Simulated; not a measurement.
# O4Na2Mn2, r2SCAN: a self-consistent calculation at fixed positions

Program: an electronic-structure code (development build), plane waves with its own PAW datasets. The cell is a slab in vacuum. It was generated, and needn't be a real material.

## Input

Lengths are in Å, energies in eV and positions fractional. Keys for the starting density, mixing and convergence are left out.

```yaml
crystal:
  lattice:
    - [2.851374, 0.0, 0.0]
    - [0.008549, -4.740928, 0.0]
    - [0.0, 0.0, 21.68755901]
  atoms:
    - { symbol: O, position: [0.266962, 0.766992, 0.40466012] }
    - { symbol: O, position: [0.675153, 0.241035, 0.60048355] }
    - { symbol: Na, position: [0.222765, 0.225796, 0.39192977] }
    - { symbol: Na, position: [0.766809, 0.729544, 0.60807023] }
    - { symbol: O, position: [0.277411, 0.797315, 0.52566691] }
    - { symbol: O, position: [0.756436, 0.24773, 0.48200736] }
    - { symbol: Mn, position: [0.257397, 0.228495, 0.5351966], spin: 4.5 }
    - { symbol: Mn, position: [0.755986, 0.747611, 0.46558996], spin: -4.5 }
kpoints:
  mp_grid: { grid: [6, 4, 1], shift: [0.5, 0.0, 0.0] }
magnetization:
  spin_polarized: true
scf:
  occupations: { method: fermi_dirac }
hamiltonian:
  pseudopotentials: { kind: paw }
  xc: r2scan
efield:
  axis: 3
  dipole_correction: true
basis:
  ecutwfc: 500
```

## Result

- Free energy: -13063.2320 eV per cell, -1632.9040 eV per atom (its zero depends on the PAW datasets)
- Energy extrapolated to zero smearing: -13063.2257 eV per cell
- Valence electrons: 72
- k-points at the start of the run: 12
- Spin: collinear
- Total spin moment of the cell: about 0.0 μB

Electrons near each atom are the smooth valence density's integral over a sphere (radii in Å: O 0.95, Na 1.40, Mn 1.40). The spheres may overlap, only waves up to 11 Å⁻¹ are summed, and the values aren't ionic charges. The spin moments are the program's own, from other spheres that don't overlap.

| Atom | Electrons | Spin moment, μB |
|---|---|---|
| O 1 | 5.69 | -0.02 |
| O 2 | 5.66 | 0.03 |
| Na 3 | 8.39 | 0.00 |
| Na 4 | 8.40 | 0.00 |
| O 5 | 5.78 | 0.05 |
| O 6 | 5.83 | -0.03 |
| Mn 7 | 15.44 | 3.09 |
| Mn 8 | 14.95 | -3.22 |

Long-wave Fourier components of the smooth valence density, as the integral over the cell of the density times exp(-iG·r), in electrons:

| h k l | d, Å | Re | Im |
|---|---|---|---|
| 0 0 1 | 21.688 | -64.5 | 0.54 |
| 0 0 2 | 10.844 | 45.2 | -0.83 |
| 0 0 3 | 7.229 | -21.8 | 0.79 |
| 0 0 4 | 5.422 | 2.88 | -0.51 |
| 0 1 0 | 4.741 | 4.26 | -0.14 |
| 0 1 1 | 4.632 | -2.96 | -0.77 |
| 0 1 -1 | 4.632 | -4.98 | 0.88 |
| 0 1 2 | 4.344 | -0.06 | 1.14 |
| 0 1 -2 | 4.344 | 6.46 | -0.94 |
| 0 0 5 | 4.338 | 6.10 | 0.25 |
| 0 1 3 | 3.965 | 5.03 | -0.50 |
| 0 1 -3 | 3.965 | -9.45 | 0.21 |
| 0 0 6 | 3.615 | -4.69 | -0.23 |
| 0 1 4 | 3.569 | -11.0 | -1.15 |

This state isn't known to be the ground state.
